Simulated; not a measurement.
# Ba2FeWO6, PBEsol +U: a self-consistent calculation at fixed positions

Program: an electronic-structure code (development build), plane waves with its own PAW datasets. The cell is a known structure type with other elements put in, at an estimated volume. It was generated, and needn't be a real material.

## Input

Lengths are in Å, energies in eV and positions fractional. Keys for the starting density, mixing and convergence are left out.

```yaml
crystal:
  lattice:
    - [0.0, 5.495282, 0.0]
    - [5.495282, 0.0, 0.0]
    - [2.747641, 2.747641, -4.264666]
  atoms:
    - { symbol: Ba, position: [0.75, 0.25, 0.5] }
    - { symbol: Ba, position: [0.25, 0.75, 0.5] }
    - { symbol: Fe, position: [0.0, 0.0, 0.0] }
    - { symbol: W, position: [0.5, 0.5, 0.0] }
    - { symbol: O, position: [0.238, 0.272, 0.0] }
    - { symbol: O, position: [0.272, 0.762, 0.0] }
    - { symbol: O, position: [0.762, 0.728, 0.0] }
    - { symbol: O, position: [0.728, 0.238, 0.0] }
    - { symbol: O, position: [0.28, 0.28, 0.44] }
    - { symbol: O, position: [0.72, 0.72, 0.56] }
kpoints:
  mp_grid: { grid: [4, 4, 4], shift: [0.0, 0.0, 0.5] }
magnetization:
  spin_polarized: true
scf:
  occupations: { method: fermi_dirac }
hamiltonian:
  pseudopotentials: { kind: paw }
  xc: pbesol
  hubbard:
    projectors: all-electron-ortho-atomic
    sites:
      - { species: Fe, l: d, u_eff: 1.78 }
      - { species: W, l: d, u_eff: 3.81 }
      - { species: O, l: p, u_eff: 0.0 }
    v: [{ species: [Fe, O], l: [d, p], v: 1.15, r_cut: 2.383 }]
total_charge: 2
basis:
  ecutwfc: 420
```

## Result

- Free energy: -29823.6907 eV per cell, -2982.3691 eV per atom (its zero depends on the PAW datasets)
- Energy extrapolated to zero smearing: -29823.6641 eV per cell
- Valence electrons: 84
- k-points at the start of the run: 32 (the crystal's symmetry wasn't imposed)
- Spin: collinear
- Total spin moment of the cell: about 4.2 μB

Electrons near each atom are the smooth valence density's integral over a sphere (radii in Å: Ba 1.40, Fe 1.40, W 1.40, O 0.95). The spheres may overlap, only waves up to 11 Å⁻¹ are summed, and the values aren't ionic charges. The spin moments are the program's own, from other spheres that don't overlap.

| Atom | Electrons | Spin moment, μB |
|---|---|---|
| Ba 1 | 7.34 | 0.00 |
| Ba 2 | 7.34 | 0.00 |
| Fe 3 | 15.43 | 3.17 |
| W 4 | 13.57 | 0.00 |
| O 5 | 5.65 | 0.09 |
| O 6 | 5.65 | 0.09 |
| O 7 | 5.65 | 0.09 |
| O 8 | 5.65 | 0.09 |
| O 9 | 5.67 | 0.11 |
| O 10 | 5.67 | 0.11 |

Long-wave Fourier components of the smooth valence density, as its integral over the cell times exp(-iG·r), in electrons:

| h k l | d, Å | Re | Im |
|---|---|---|---|
| 0 1 0 | 4.620 | 0.61 | 0.00 |
| 1 0 0 | 4.620 | 0.61 | 0.00 |
| 0 1 1 | 4.620 | 0.61 | 0.00 |
| 1 0 1 | 4.620 | 0.61 | 0.00 |
| 0 0 1 | 4.265 | 22.3 | 0.00 |
| 1 1 1 | 3.886 | 21.2 | 0.00 |
| 1 -1 0 | 3.886 | 21.2 | 0.00 |
| 1 1 0 | 2.872 | 15.6 | 0.00 |
| 1 -1 1 | 2.872 | 15.6 | 0.00 |
| 1 -1 -1 | 2.872 | 15.6 | 0.00 |
| 1 1 2 | 2.872 | 15.6 | 0.00 |
| 0 2 1 | 2.748 | 14.8 | 0.00 |
| 2 0 1 | 2.748 | 14.8 | 0.00 |
| 0 1 -1 | 2.525 | 8.08 | 0.00 |

This state isn't known to be the ground state.
